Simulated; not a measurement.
# O3SrZr, PBE: a self-consistent calculation at fixed positions

Program: an electronic-structure code (development build), plane waves with its own PAW datasets. The cell is disordered. It was generated, and needn't be a real material.

## Input

Lengths are in Å, energies in eV and positions fractional. Keys for the starting density, mixing and convergence are left out.

```yaml
crystal:
  lattice:
    - [3.906055, -0.067697, 0.009738]
    - [-0.184019, 3.499951, 0.464344]
    - [0.217698, 0.361156, 5.034559]
  atoms:
    - { symbol: O, position: [0.646575, 0.993377, 0.38175] }
    - { symbol: O, position: [0.299547, 0.742016, 0.557555] }
    - { symbol: O, position: [0.496114, 0.377371, 0.227196] }
    - { symbol: Sr, position: [0.577859, 0.202131, 0.797139] }
    - { symbol: Zr, position: [0.024696, 0.68906, 0.17216] }
kpoints:
  mp_grid: { grid: [5, 5, 4], shift: [0.0, 0.5, 0.5] }
magnetization:
  spin_polarized: false
scf:
  occupations: { method: fermi_dirac }
  lower_state_search: "off"
hamiltonian:
  pseudopotentials: { kind: paw }
  xc: pbe
basis:
  ecutwfc: 420
```

## Result

- Free energy: -9426.0643 eV per cell, -1885.2129 eV per atom (its zero depends on the PAW datasets)
- Energy extrapolated to zero smearing: -9426.0134 eV per cell
- Valence electrons: 40
- k-points at the start of the run: 50
- Spin: not polarised

Electrons near each atom are the smooth valence density's integral over a sphere (radii in Å: O 0.95, Sr 1.40, Zr 1.40). The spheres may overlap, only waves up to 11 Å⁻¹ are summed, and the values aren't ionic charges.

| Atom | Electrons |
|---|---|
| O 1 | 5.63 |
| O 2 | 5.57 |
| O 3 | 5.70 |
| Sr 4 | 8.34 |
| Zr 5 | 10.10 |

Long-wave Fourier components of the smooth valence density, as the integral over the cell of the density times exp(-iG·r), in electrons:

| h k l | d, Å | Re | Im |
|---|---|---|---|
| 0 0 1 | 4.942 | -1.97 | -7.94 |
| 1 0 0 | 3.890 | -7.31 | 0.64 |
| 0 1 0 | 3.454 | 0.06 | 2.69 |
| 1 0 1 | 3.149 | 5.12 | -2.16 |
| 0 1 1 | 3.147 | 0.82 | -0.02 |
| 1 0 -1 | 2.972 | 3.10 | 4.99 |
| 1 -1 0 | 2.691 | -8.43 | -5.16 |
| 0 1 -1 | 2.594 | -7.22 | -6.21 |
| 1 -1 -1 | 2.489 | 5.45 | -3.40 |
| 1 1 0 | 2.487 | 3.76 | 12.7 |
| 0 0 2 | 2.471 | -5.94 | -1.84 |
| 1 1 1 | 2.406 | 3.91 | 3.87 |
| 1 -1 1 | 2.255 | 1.44 | -8.55 |
| 0 1 2 | 2.236 | 8.71 | 10.9 |

This state isn't known to be the ground state.
